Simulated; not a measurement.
# Sb8Be8Na8, r2SCAN: a self-consistent calculation at fixed positions

Program: an electronic-structure code (development build), plane waves with its own PAW datasets. The cell is disordered. It was generated, and needn't be a real material.

## Input

Lengths are in Å, energies in eV and positions fractional. Keys for the starting density, mixing and convergence are left out.

```yaml
crystal:
  lattice:
    - [9.003926, 0.95099, 1.229411]
    - [-0.352385, 7.664709, 0.485352]
    - [0.214591, 0.709326, 8.095451]
  atoms:
    - { symbol: Sb, position: [0.920798, 0.118471, 0.23851] }
    - { symbol: Sb, position: [0.270661, 0.264874, 0.333891] }
    - { symbol: Sb, position: [0.440838, 0.457914, 0.902179] }
    - { symbol: Sb, position: [0.048521, 0.805867, 0.43636] }
    - { symbol: Sb, position: [0.295796, 0.937188, 0.554272] }
    - { symbol: Sb, position: [0.481064, 0.996365, 0.209898] }
    - { symbol: Sb, position: [0.991893, 0.471721, 0.335017] }
    - { symbol: Sb, position: [0.695591, 0.39949, 0.284337] }
    - { symbol: Be, position: [0.096722, 0.340218, 0.034748] }
    - { symbol: Be, position: [0.255041, 0.607245, 0.289477] }
    - { symbol: Be, position: [0.517994, 0.151374, 0.464799] }
    - { symbol: Be, position: [0.426811, 0.729958, 0.065174] }
    - { symbol: Be, position: [0.199529, 0.005354, 0.181956] }
    - { symbol: Be, position: [0.040076, 0.226878, 0.586158] }
    - { symbol: Be, position: [0.624038, 0.295543, 0.64675] }
    - { symbol: Be, position: [0.858845, 0.622679, 0.038486] }
    - { symbol: Na, position: [0.452253, 0.577163, 0.520456] }
    - { symbol: Na, position: [0.716384, 0.218685, 0.969476] }
    - { symbol: Na, position: [0.064512, 0.003628, 0.889406] }
    - { symbol: Na, position: [0.74713, 0.779836, 0.327657] }
    - { symbol: Na, position: [0.137303, 0.616503, 0.76888] }
    - { symbol: Na, position: [0.806141, 0.99556, 0.657722] }
    - { symbol: Na, position: [0.440211, 0.04027, 0.837657] }
    - { symbol: Na, position: [0.768551, 0.578688, 0.707021] }
kpoints:
  mp_grid: { grid: [2, 3, 3], shift: [0.5, 0.0, 0.0] }
magnetization:
  spin_polarized: false
scf:
  occupations: { method: fermi_dirac, width: 0.0321 }
  lower_state_search: "off"
hamiltonian:
  pseudopotentials: { kind: paw }
  xc: r2scan
basis:
  ecutwfc: 500
```

## Result

- Free energy: -64636.2729 eV per cell, -2693.1780 eV per atom (its zero depends on the PAW datasets)
- Energy extrapolated to zero smearing: -64636.2554 eV per cell
- Valence electrons: 208
- k-points at the start of the run: 9
- Spin: not polarised

Electrons near each atom are the smooth valence density's integral over a sphere (radii in Å: Sb 1.40, Be 1.31, Na 1.40). The spheres may overlap, only waves up to 11 Å⁻¹ are summed, and the values aren't ionic charges.

| Atom | Electrons |
|---|---|
| Sb 1 | 13.19 |
| Sb 2 | 13.20 |
| Sb 3 | 13.05 |
| Sb 4 | 13.23 |
| Sb 5 | 13.16 |
| Sb 6 | 13.19 |
| Sb 7 | 13.20 |
| Sb 8 | 13.16 |
| Be 9 | 1.33 |
| Be 10 | 1.59 |
| Be 11 | 1.64 |
| Be 12 | 1.43 |
| Be 13 | 1.59 |
| Be 14 | 1.38 |
| Be 15 | 1.47 |
| Be 16 | 1.29 |
| Na 17 | 8.35 |
| Na 18 | 8.34 |
| Na 19 | 8.31 |
| Na 20 | 8.35 |
| Na 21 | 8.29 |
| Na 22 | 8.32 |
| Na 23 | 8.33 |
| Na 24 | 8.26 |

Long-wave Fourier components of the smooth valence density, as the integral over the cell of the density times exp(-iG·r), in electrons:

| h k l | d, Å | Re | Im |
|---|---|---|---|
| 1 0 0 | 8.997 | 1.57 | -2.58 |
| 0 0 1 | 7.934 | -24.6 | -28.1 |
| 0 1 0 | 7.596 | 7.86 | -9.29 |
| 1 0 1 | 6.493 | -5.96 | -2.54 |
| 1 1 0 | 5.931 | 9.81 | -0.92 |
| 0 1 1 | 5.915 | -19.1 | -23.6 |
| 1 -1 0 | 5.685 | -4.15 | -20.7 |
| 1 0 -1 | 5.525 | -26.2 | 20.2 |
| 1 1 1 | 5.333 | -2.18 | 25.2 |
| 0 1 -1 | 5.140 | 20.4 | -21.1 |
| 1 -1 -1 | 4.627 | -6.73 | 6.51 |
| 1 -1 1 | 4.615 | 2.06 | 15.4 |
| 2 0 0 | 4.499 | 6.47 | 15.1 |
| 1 1 -1 | 4.325 | 21.0 | -11.9 |

This state isn't known to be the ground state.
